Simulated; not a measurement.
# Re8Yb4, a composed functional: a self-consistent calculation at fixed positions

Program: an electronic-structure code (development build), plane waves with its own PAW datasets. The cell is a known structure type with other elements put in, at an estimated volume. It was generated, and needn't be a real material.

## Input

Lengths are in Å, energies in eV and positions fractional. Keys for the starting density, mixing and convergence are left out.

```yaml
crystal:
  lattice:
    - [5.35911883, 0.0, 0.0]
    - [-2.67955942, 4.64113769, 0.0]
    - [0.0, 0.0, 8.44458329]
  atoms:
    - { symbol: Re, position: [0.0, 0.0, 0.0] }
    - { symbol: Re, position: [0.0, 0.0, 0.5] }
    - { symbol: Yb, position: [0.3333, 0.6667, 0.063] }
    - { symbol: Yb, position: [0.6666, 0.3333, 0.563] }
    - { symbol: Yb, position: [0.3333, 0.6667, 0.437] }
    - { symbol: Yb, position: [0.6667, 0.3334, 0.937] }
    - { symbol: Re, position: [0.833, 0.666, 0.25] }
    - { symbol: Re, position: [0.167, 0.833, 0.75] }
    - { symbol: Re, position: [0.334, 0.167, 0.25] }
    - { symbol: Re, position: [0.167, 0.334, 0.75] }
    - { symbol: Re, position: [0.833, 0.167, 0.25] }
    - { symbol: Re, position: [0.666, 0.833, 0.75] }
kpoints:
  mp_grid: { grid: [4, 4, 2], shift: [0.0, 0.0, 0.5] }
magnetization:
  spin_polarized: false
scf:
  occupations: { method: fermi_dirac }
  lower_state_search: standard
hamiltonian:
  pseudopotentials: { kind: paw }
  xc: { exchange: r2scan, correlation: pbe }
basis:
  ecutwfc: 500
```

## Result

- Free energy: -142244.5727 eV per cell, -11853.7144 eV per atom (its zero depends on the PAW datasets)
- Energy extrapolated to zero smearing: -142244.2854 eV per cell
- Valence electrons: 216
- k-points at the start of the run: 10
- Spin: not polarised

Electrons near each atom are the smooth valence density's integral over a sphere (radii in Å: Re 1.40, Yb 1.40). The spheres may overlap, only waves up to 11 Å⁻¹ are summed, and the values aren't ionic charges.

| Atom | Electrons |
|---|---|
| Re 1 | 13.97 |
| Re 2 | 13.97 |
| Yb 3 | 22.22 |
| Yb 4 | 22.22 |
| Yb 5 | 22.22 |
| Yb 6 | 22.22 |
| Re 7 | 13.92 |
| Re 8 | 13.92 |
| Re 9 | 13.92 |
| Re 10 | 13.92 |
| Re 11 | 13.92 |
| Re 12 | 13.92 |

Long-wave Fourier components of the smooth valence density, as its integral over the cell times exp(-iG·r), in electrons:

| h k l | d, Å | Re | Im |
|---|---|---|---|
| 1 0 0 | 4.641 | -5.74 | -0.01 |
| 0 1 0 | 4.641 | -5.74 | 0.01 |
| 1 -1 0 | 4.641 | -5.75 | -0.01 |
| 0 0 2 | 4.222 | 10.8 | 0.00 |
| 1 0 1 | 4.067 | -6.92 | 0.00 |
| 1 0 -1 | 4.067 | 6.94 | 0.01 |
| 0 1 1 | 4.067 | 6.92 | 0.00 |
| 0 1 -1 | 4.067 | -6.94 | 0.01 |
| 1 -1 1 | 4.067 | 6.92 | 0.01 |
| 1 -1 -1 | 4.067 | -6.92 | -0.01 |
| 0 1 2 | 3.123 | -14.8 | 0.00 |
| 0 1 -2 | 3.123 | -14.8 | 0.01 |
| 1 0 2 | 3.123 | -14.8 | 0.00 |
| 1 0 -2 | 3.123 | -14.8 | -0.01 |

This state isn't known to be the ground state.
